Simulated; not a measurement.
# Li2O2Cu, PBE0: a self-consistent calculation at fixed positions

Program: an electronic-structure code (development build), plane waves with its own PAW datasets. The cell matches entry 1540095 of the Crystallography Open Database, at 1.004 times its volume per atom.

## Input

Lengths are in Å, energies in eV and positions fractional. Keys for the starting density, mixing and convergence are left out.

```yaml
crystal:
  lattice:
    - [-1.81824199, 1.4219251, 4.66749857]
    - [1.81824199, -1.4219251, 4.66749857]
    - [1.81824199, 1.4219251, -4.66749857]
  atoms:
    - { symbol: Li, position: [0.7187, 0.7187, 0.0], spin: 0.0 }
    - { symbol: Li, position: [0.2813, 0.2813, 0.0], spin: 0.0 }
    - { symbol: O, position: [0.6427, 0.1427, 0.5], spin: 0.0 }
    - { symbol: O, position: [0.3573, 0.8573, 0.5], spin: 0.0 }
    - { symbol: Cu, position: [0.0, 0.0, 0.0], spin: 1.0 }
kpoints:
  mp_grid: { grid: [7, 5, 8], shift: [0, 0, 0] }
magnetization:
  spin_polarized: true
scf:
  occupations: { method: fermi_dirac }
hamiltonian:
  pseudopotentials: { kind: paw }
  xc: pbe0
basis:
  ecutwfc: 420
```

## Result

- Free energy: -8170.8167 eV per cell, -1634.1633 eV per atom (its zero depends on the PAW datasets)
- Energy extrapolated to zero smearing: -8170.8167 eV per cell
- Valence electrons: 37
- k-points at the start of the run: 141
- Spin: collinear
- Total spin moment of the cell: about 1.0 μB

Electrons near each atom are the smooth valence density's integral over a sphere (radii in Å: Li 1.40, O 0.95, Cu 1.40). The spheres may overlap, only waves up to 11 Å⁻¹ are summed, and the values aren't ionic charges. The spin moments are the program's own, from other spheres that don't overlap.

| Atom | Electrons | Spin moment, μB |
|---|---|---|
| Li 1 | 4.03 | 0.00 |
| Li 2 | 4.03 | 0.00 |
| O 3 | 5.76 | 0.15 |
| O 4 | 5.76 | 0.15 |
| Cu 5 | 19.09 | 0.71 |

Long-wave Fourier components of the smooth valence density, as its integral over the cell times exp(-iG·r), in electrons:

| h k l | d, Å | Re | Im |
|---|---|---|---|
| 1 1 -1 | 4.668 | 9.88 | 0.00 |
| 0 1 0 | 3.389 | 20.5 | 0.00 |
| 1 0 -1 | 3.389 | 20.5 | 0.00 |
| 0 1 -1 | 2.720 | 7.76 | 0.00 |
| 1 0 0 | 2.720 | 7.76 | 0.00 |
| 1 2 -1 | 2.364 | 7.84 | 0.00 |
| 2 1 -2 | 2.364 | 7.84 | 0.00 |
| 2 2 -2 | 2.334 | 8.41 | 0.00 |
| 0 0 1 | 2.240 | 8.58 | 0.00 |
| 1 -1 0 | 2.240 | 8.58 | 0.00 |
| 1 2 -2 | 2.099 | 19.5 | 0.00 |
| 2 1 -1 | 2.099 | 19.5 | 0.00 |
| 0 2 -1 | 2.020 | 10.1 | 0.00 |
| 1 1 0 | 2.020 | 10.1 | 0.00 |

This state isn't known to be the ground state.
